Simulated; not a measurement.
# K2SeCl6, Hartree-Fock: a self-consistent calculation at fixed positions

Program: an electronic-structure code (development build), plane waves with its own PAW datasets. The cell is a known structure type with other elements put in, at an estimated volume. It was generated, and needn't be a real material.

## Input

Lengths are in Å, energies in eV and positions fractional. Keys for the starting density, mixing and convergence are left out.

```yaml
crystal:
  lattice:
    - [0.0, 5.011988, 5.011988]
    - [5.011988, 0.0, 5.011988]
    - [5.011988, 5.011988, 0.0]
  atoms:
    - { symbol: K, position: [0.25, 0.25, 0.25] }
    - { symbol: K, position: [0.75, 0.75, 0.75] }
    - { symbol: Se, position: [0.0, 0.0, 0.0] }
    - { symbol: Cl, position: [0.755, 0.245, 0.245] }
    - { symbol: Cl, position: [0.245, 0.755, 0.245] }
    - { symbol: Cl, position: [0.245, 0.755, 0.755] }
    - { symbol: Cl, position: [0.755, 0.245, 0.755] }
    - { symbol: Cl, position: [0.245, 0.245, 0.755] }
    - { symbol: Cl, position: [0.755, 0.755, 0.245] }
kpoints:
  mp_grid: { grid: [2, 2, 2], shift: [0, 0, 0] }
magnetization:
  spin_polarized: false
scf:
  occupations: { method: cold, width: 0.0253 }
hamiltonian:
  pseudopotentials: { kind: paw }
  xc: hf
basis:
  ecutwfc: 420
```

## Result

The hybrid ran on the mesh above. Its free energy and density were then corrected to a 3×3×3 mesh, by adding the change that a PBE run showed between the two meshes.

- Free energy: -14870.5526 eV per cell, -1652.2836 eV per atom (its zero depends on the PAW datasets)
- Valence electrons: 76
- k-points at the start of the run: 3
- Spin: not polarised

Electrons near each atom are the smooth valence density's integral over a sphere (radii in Å: K 1.40, Se 1.40, Cl 1.28). The spheres may overlap, only waves up to 11 Å⁻¹ are summed, and the values aren't ionic charges.

| Atom | Electrons |
|---|---|
| K 1 | 7.79 |
| K 2 | 7.79 |
| Se 3 | 14.44 |
| Cl 4 | 6.22 |
| Cl 5 | 6.22 |
| Cl 6 | 6.22 |
| Cl 7 | 6.22 |
| Cl 8 | 6.22 |
| Cl 9 | 6.22 |

Long-wave Fourier components of the smooth valence density, as its integral over the cell times exp(-iG·r), in electrons:

| h k l | d, Å | Re | Im |
|---|---|---|---|
| 0 0 1 | 5.787 | 14.9 | 0.00 |
| 0 1 0 | 5.787 | 14.9 | 0.00 |
| 1 0 0 | 5.787 | 14.9 | 0.00 |
| 1 1 1 | 5.787 | 14.9 | 0.00 |
| 0 1 1 | 5.012 | 10.4 | 0.00 |
| 1 0 1 | 5.012 | 10.4 | 0.00 |
| 1 1 0 | 5.012 | 10.4 | 0.00 |
| 1 2 1 | 3.544 | 14.2 | 0.00 |
| 2 1 1 | 3.544 | 14.2 | 0.00 |
| 0 1 -1 | 3.544 | 14.2 | 0.00 |
| 1 0 -1 | 3.544 | 14.2 | 0.00 |
| 1 1 2 | 3.544 | 14.2 | 0.00 |
| 1 -1 0 | 3.544 | 14.2 | 0.00 |
| 0 1 2 | 3.022 | 10.3 | 0.00 |

This state isn't known to be the ground state.
